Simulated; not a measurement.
# Se4Sb2Tl2, PBE: a self-consistent calculation at fixed positions

Program: an electronic-structure code (development build), plane waves with its own PAW datasets. The cell is strained, with displaced atoms. It was generated, and needn't be a real material.

## Input

Lengths are in Å, energies in eV and positions fractional. Keys for the starting density, mixing and convergence are left out.

```yaml
crystal:
  lattice:
    - [4.174679, 0.050378, -0.050833]
    - [0.054235, 4.453113, 0.078542]
    - [-0.145931, 0.209446, 11.482157]
  atoms:
    - { symbol: Se, position: [0.006448, 0.505603, 0.278419] }
    - { symbol: Se, position: [0.505104, 0.502406, 0.767174] }
    - { symbol: Se, position: [0.001954, 0.48557, 0.732151] }
    - { symbol: Se, position: [0.468624, 0.5096, 0.221659] }
    - { symbol: Sb, position: [0.007076, 0.018042, 0.011878] }
    - { symbol: Sb, position: [0.533043, 0.020628, 0.503548] }
    - { symbol: Tl, position: [0.490107, 0.472761, 0.994926] }
    - { symbol: Tl, position: [0.004177, 0.49448, 0.504143] }
kpoints:
  mp_grid: { grid: [4, 4, 2], shift: [0.0, 0.5, 0.0] }
magnetization:
  spin_polarized: false
scf:
  occupations: { method: fermi_dirac }
  lower_state_search: "off"
hamiltonian:
  pseudopotentials: { kind: paw }
  xc: pbe
basis:
  ecutwfc: 420
```

## Result

- Free energy: -57726.1658 eV per cell, -7215.7707 eV per atom (its zero depends on the PAW datasets)
- Energy extrapolated to zero smearing: -57726.0664 eV per cell
- Valence electrons: 120
- k-points at the start of the run: 16
- Spin: not polarised

Electrons near each atom are the smooth valence density's integral over a sphere (radii in Å: Se 1.40, Sb 1.40, Tl 1.40). The spheres may overlap, only waves up to 11 Å⁻¹ are summed, and the values aren't ionic charges.

| Atom | Electrons |
|---|---|
| Se 1 | 15.51 |
| Se 2 | 15.59 |
| Se 3 | 15.59 |
| Se 4 | 15.51 |
| Sb 5 | 12.99 |
| Sb 6 | 12.99 |
| Tl 7 | 11.43 |
| Tl 8 | 11.44 |

Long-wave Fourier components of the smooth valence density, as its integral over the cell times exp(-iG·r), in electrons:

| h k l | d, Å | Re | Im |
|---|---|---|---|
| 0 0 1 | 11.474 | -0.11 | 0.26 |
| 0 0 2 | 5.737 | -7.76 | -2.42 |
| 0 1 0 | 4.450 | -48.4 | -4.43 |
| 0 1 1 | 4.201 | 2.34 | -2.18 |
| 1 0 0 | 4.173 | 0.49 | -1.78 |
| 0 1 -1 | 4.099 | -1.97 | 0.49 |
| 1 0 -1 | 3.954 | -0.27 | -1.99 |
| 1 0 1 | 3.890 | -6.65 | -4.56 |
| 0 0 3 | 3.825 | -0.09 | -2.22 |
| 0 1 2 | 3.580 | 49.0 | -6.23 |
| 0 1 -2 | 3.456 | 48.9 | -2.28 |
| 1 0 -2 | 3.416 | 0.64 | 2.20 |
| 1 0 2 | 3.334 | -0.76 | 4.27 |
| 1 1 0 | 3.082 | 0.15 | 4.11 |

This state isn't known to be the ground state.
